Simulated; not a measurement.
# TiC, a composed functional: a self-consistent calculation at fixed positions

Program: an electronic-structure code (development build), plane waves with its own PAW datasets. The cell matches entry 1011320 of the Crystallography Open Database, at 0.857 times its volume per atom.

## Input

Lengths are in Å, energies in eV and positions fractional. Keys for the starting density, mixing and convergence are left out.

```yaml
crystal:
  lattice:
    - [0.0, 2.184296, 2.184296]
    - [2.184296, 0.0, 2.184296]
    - [2.184296, 2.184296, 0.0]
  atoms:
    - { symbol: Ti, position: [0.0, 0.0, 0.0] }
    - { symbol: C, position: [0.5, 0.5, 0.5] }
kpoints:
  mp_grid: { grid: [4, 4, 4], shift: [0, 0, 0] }
magnetization:
  spin_polarized: false
scf:
  occupations: { method: gaussian, width: 0.0147 }
hamiltonian:
  pseudopotentials: { kind: paw }
  xc: { exchange: pbesol, correlation: pbesol, exx: { coeff: 0.394 } }
basis:
  ecutwfc: 420
```

## Result

The hybrid ran on the mesh above. Its free energy and density were then corrected to a 7×7×7 mesh, by adding the change that a PBEsol run showed between the two meshes.

- Free energy: -2735.7992 eV per cell, -1367.8996 eV per atom (its zero depends on the PAW datasets)
- Valence electrons: 16
- k-points at the start of the run: 8
- Spin: not polarised

Electrons near each atom are the smooth valence density's integral over a sphere (radii in Å: Ti 1.40, C 1.06). The spheres may overlap, only waves up to 11 Å⁻¹ are summed, and the values aren't ionic charges.

| Atom | Electrons |
|---|---|
| Ti 1 | 11.33 |
| C 2 | 3.96 |

Long-wave Fourier components of the smooth valence density, as its integral over the cell times exp(-iG·r), in electrons:

| h k l | d, Å | Re | Im |
|---|---|---|---|
| 0 1 0 | 2.522 | 4.17 | 0.00 |
| 1 0 0 | 2.522 | 4.17 | 0.00 |
| 1 1 1 | 2.522 | 4.17 | 0.00 |
| 0 0 1 | 2.522 | 4.17 | 0.00 |
| 0 1 1 | 2.184 | 6.74 | 0.00 |
| 1 0 1 | 2.184 | 6.74 | 0.00 |
| 1 1 0 | 2.184 | 6.74 | 0.00 |
| 1 -1 0 | 1.544 | 3.58 | 0.00 |
| 0 1 -1 | 1.544 | 3.58 | 0.00 |
| 1 0 -1 | 1.544 | 3.58 | 0.00 |
| 1 1 2 | 1.544 | 3.58 | 0.00 |
| 1 2 1 | 1.544 | 3.58 | 0.00 |
| 2 1 1 | 1.544 | 3.58 | 0.00 |
| 1 -1 1 | 1.317 | 2.00 | 0.00 |

This state isn't known to be the ground state.
